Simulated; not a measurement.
# Y2Te2, PBE: a self-consistent calculation at fixed positions

Program: an electronic-structure code (development build), plane waves with its own PAW datasets. The cell is strained, with displaced atoms. It was generated, and needn't be a real material.

## Input

Lengths are in Å, energies in eV and positions fractional. Keys for the starting density, mixing and convergence are left out.

```yaml
crystal:
  lattice:
    - [-3.108634, 0.061605, 2.976239]
    - [3.394354, -0.136307, 3.261958]
    - [-0.197911, 6.046626, -0.074702]
  atoms:
    - { symbol: "Y", position: [0.986613, 0.002882, 0.991243] }
    - { symbol: "Y", position: [0.486253, 0.511466, 0.509927] }
    - { symbol: Te, position: [0.990737, 0.991539, 0.491215] }
    - { symbol: Te, position: [0.513019, 0.513723, 0.007035] }
kpoints:
  mp_grid: { grid: [4, 4, 3], shift: [0.0, 0.0, 0.5] }
magnetization:
  spin_polarized: false
scf:
  occupations: { method: fermi_dirac }
  lower_state_search: "off"
hamiltonian:
  pseudopotentials: { kind: paw }
  xc: pbe
basis:
  ecutwfc: 420
```

## Result

- Free energy: -21662.4284 eV per cell, -5415.6071 eV per atom (its zero depends on the PAW datasets)
- Energy extrapolated to zero smearing: -21662.3936 eV per cell
- Valence electrons: 54
- k-points at the start of the run: 26
- Spin: not polarised

Electrons near each atom are the smooth valence density's integral over a sphere (radii in Å: Y 1.40, Te 1.40). The spheres may overlap, only waves up to 11 Å⁻¹ are summed, and the values aren't ionic charges.

| Atom | Electrons |
|---|---|
| Y 1 | 8.84 |
| Y 2 | 8.83 |
| Te 3 | 14.25 |
| Te 4 | 14.25 |

Long-wave Fourier components of the smooth valence density, as its integral over the cell times exp(-iG·r), in electrons:

| h k l | d, Å | Re | Im |
|---|---|---|---|
| 0 0 1 | 6.037 | 0.01 | -0.33 |
| 0 1 0 | 4.697 | 0.05 | 2.19 |
| 1 0 0 | 4.299 | 0.02 | 1.68 |
| 0 1 -1 | 3.820 | -9.37 | -0.06 |
| 0 1 1 | 3.604 | -9.11 | -0.38 |
| 1 0 1 | 3.547 | -9.04 | 1.16 |
| 1 0 -1 | 3.458 | -9.10 | 1.46 |
| 1 -1 0 | 3.237 | 31.3 | 1.59 |
| 1 1 0 | 3.109 | 29.9 | -0.10 |
| 0 0 2 | 3.018 | 29.0 | 0.13 |
| 1 -1 1 | 2.929 | -0.03 | -0.61 |
| 1 1 -1 | 2.787 | -0.04 | -1.87 |
| 1 -1 -1 | 2.782 | 0.11 | 0.04 |
| 1 1 1 | 2.742 | -0.10 | -2.45 |

This state isn't known to be the ground state.
